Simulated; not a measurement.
# Cu4Zn2Sn2S8, PBE: a self-consistent calculation at fixed positions

Program: an electronic-structure code (development build), plane waves with its own PAW datasets. The cell is strained, with displaced atoms. It was generated, and needn't be a real material.

## Input

Lengths are in Å, energies in eV and positions fractional. Keys for the starting density, mixing and convergence are left out.

```yaml
crystal:
  lattice:
    - [-2.731712, 8.276462, 5.619466]
    - [5.392719, -0.064012, 0.060771]
    - [2.603688, 2.695999, -5.589194]
  atoms:
    - { symbol: Cu, position: [0.005982, 0.008427, 0.993647] }
    - { symbol: Cu, position: [0.494337, 0.006212, 0.496549] }
    - { symbol: Cu, position: [0.37867, 0.224473, 0.915349] }
    - { symbol: Cu, position: [0.870633, 0.260574, 0.380979] }
    - { symbol: Zn, position: [0.104513, 0.753929, 0.619908] }
    - { symbol: Zn, position: [0.634439, 0.752224, 0.149222] }
    - { symbol: Sn, position: [0.259702, 0.511449, 0.261281] }
    - { symbol: Sn, position: [0.749667, 0.492972, 0.764926] }
    - { symbol: S, position: [0.185682, 0.895455, 0.902566] }
    - { symbol: S, position: [0.688592, 0.905259, 0.40693] }
    - { symbol: S, position: [0.053091, 0.085406, 0.316328] }
    - { symbol: S, position: [0.548311, 0.098393, 0.820278] }
    - { symbol: S, position: [0.432984, 0.358583, 0.181884] }
    - { symbol: S, position: [0.953986, 0.345361, 0.690944] }
    - { symbol: S, position: [0.315373, 0.630887, 0.559083] }
    - { symbol: S, position: [0.812769, 0.63726, 0.040725] }
kpoints:
  mp_grid: { grid: [2, 4, 3], shift: [0.5, 0.5, 0.0] }
magnetization:
  spin_polarized: false
scf:
  occupations: { method: fermi_dirac }
  lower_state_search: "off"
hamiltonian:
  pseudopotentials: { kind: paw }
  xc: pbe
basis:
  ecutwfc: 420
```

## Result

- Free energy: -52409.0012 eV per cell, -3275.5626 eV per atom (its zero depends on the PAW datasets)
- Energy extrapolated to zero smearing: -52408.9890 eV per cell
- Valence electrons: 176
- k-points at the start of the run: 12
- Spin: not polarised

Electrons near each atom are the smooth valence density's integral over a sphere (radii in Å: Cu 1.40, Zn 1.40, Sn 1.40, S 1.32). The spheres may overlap, only waves up to 11 Å⁻¹ are summed, and the values aren't ionic charges.

| Atom | Electrons |
|---|---|
| Cu 1 | 18.69 |
| Cu 2 | 18.57 |
| Cu 3 | 18.79 |
| Cu 4 | 18.59 |
| Zn 5 | 11.58 |
| Zn 6 | 11.47 |
| Sn 7 | 12.34 |
| Sn 8 | 12.35 |
| S 9 | 5.41 |
| S 10 | 5.47 |
| S 11 | 5.40 |
| S 12 | 5.36 |
| S 13 | 5.56 |
| S 14 | 5.44 |
| S 15 | 5.45 |
| S 16 | 5.55 |

Long-wave Fourier components of the smooth valence density, as its integral over the cell times exp(-iG·r), in electrons:

| h k l | d, Å | Re | Im |
|---|---|---|---|
| 1 0 0 | 9.884 | 0.20 | 0.10 |
| 0 0 1 | 6.175 | 1.48 | -3.36 |
| 1 0 -1 | 5.626 | -0.14 | -6.89 |
| 2 0 0 | 4.942 | 14.8 | 15.7 |
| 1 0 1 | 4.919 | 9.11 | -8.08 |
| 0 1 0 | 4.904 | 17.6 | -14.7 |
| 1 -1 -1 | 4.820 | 14.5 | -15.1 |
| 1 -1 0 | 4.790 | -1.81 | -5.01 |
| 0 1 1 | 4.667 | 1.86 | -1.57 |
| 2 0 -1 | 4.173 | -4.52 | -3.17 |
| 1 1 0 | 4.081 | -1.29 | -1.90 |
| 2 -1 -1 | 4.061 | 1.59 | -0.27 |
| 2 -1 0 | 3.891 | 1.52 | 0.43 |
| 1 1 1 | 3.800 | 0.69 | 0.31 |

This state isn't known to be the ground state.
